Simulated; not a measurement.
# HgTi, PBE +U with spin-orbit coupling: a self-consistent calculation at fixed positions

Program: an electronic-structure code (development build), plane waves with its own PAW datasets. The cell is strained, with displaced atoms. It was generated, and needn't be a real material.

## Input

Lengths are in Å, energies in eV and positions fractional. Keys for the starting density, mixing and convergence are left out.

```yaml
crystal:
  lattice:
    - [2.928595, 0.001614, 5.5e-05]
    - [0.001614, 2.92862, 0.001414]
    - [7.4e-05, 0.001899, 3.928564]
  atoms:
    - { symbol: Hg, position: [0.996141, 0.047201, 0.999499] }
    - { symbol: Ti, position: [0.44731, 0.506154, 0.504171] }
kpoints:
  mp_grid: { grid: [6, 6, 5], shift: [0.0, 0.0, 0.5] }
magnetization:
  noncollinear: true
  spin_orbit: true
scf:
  occupations: { method: gaussian, width: 0.0569 }
hamiltonian:
  pseudopotentials: { kind: paw_fr }
  xc: pbe
  hubbard:
    projectors: all-electron-ortho-atomic
    sites: [{ species: Hg, l: d, u_eff: 7.45 }]
basis:
  ecutwfc: 420
```

## Result

- Free energy: -16353.2284 eV per cell, -8176.6142 eV per atom (its zero depends on the PAW datasets)
- Energy extrapolated to zero smearing: -16353.2260 eV per cell
- Valence electrons: 32
- k-points at the start of the run: 92
- Spin: spinor wavefunctions, with every site's spin moment under 0.01 μB

Electrons near each atom are the smooth valence density's integral over a sphere (radii in Å: Hg 1.40, Ti 1.40). The spheres may overlap, only waves up to 11 Å⁻¹ are summed, and the values aren't ionic charges.

| Atom | Electrons |
|---|---|
| Hg 1 | 19.00 |
| Ti 2 | 10.94 |

Eigenvalues of the Hubbard occupation matrices (spin and orbital together):

- Hg 1 5d: 0.98 0.98 0.98 0.98 0.99 0.99 0.99 0.99 1.00 1.00

Long-wave Fourier components of the smooth valence density, as its integral over the cell times exp(-iG·r), in electrons:

| h k l | d, Å | Re | Im |
|---|---|---|---|
| 0 0 1 | 3.929 | 6.22 | 0.28 |
| 0 1 0 | 2.929 | 4.64 | -3.33 |
| 1 0 0 | 2.929 | 5.55 | -2.03 |
| 0 1 1 | 2.349 | 15.1 | -3.18 |
| 1 0 1 | 2.348 | 15.2 | 2.00 |
| 1 0 -1 | 2.348 | 15.1 | 2.23 |
| 0 1 -1 | 2.347 | 15.0 | -2.93 |
| 1 1 0 | 2.072 | 12.6 | -0.76 |
| 1 -1 0 | 2.070 | 12.4 | 4.36 |
| 0 0 2 | 1.964 | 12.3 | -0.21 |
| 1 1 1 | 1.833 | 2.23 | -2.89 |
| 1 1 -1 | 1.832 | 2.28 | -3.14 |
| 1 -1 -1 | 1.832 | 2.32 | 0.41 |
| 1 -1 1 | 1.831 | 2.22 | 0.66 |

This state isn't known to be the ground state.
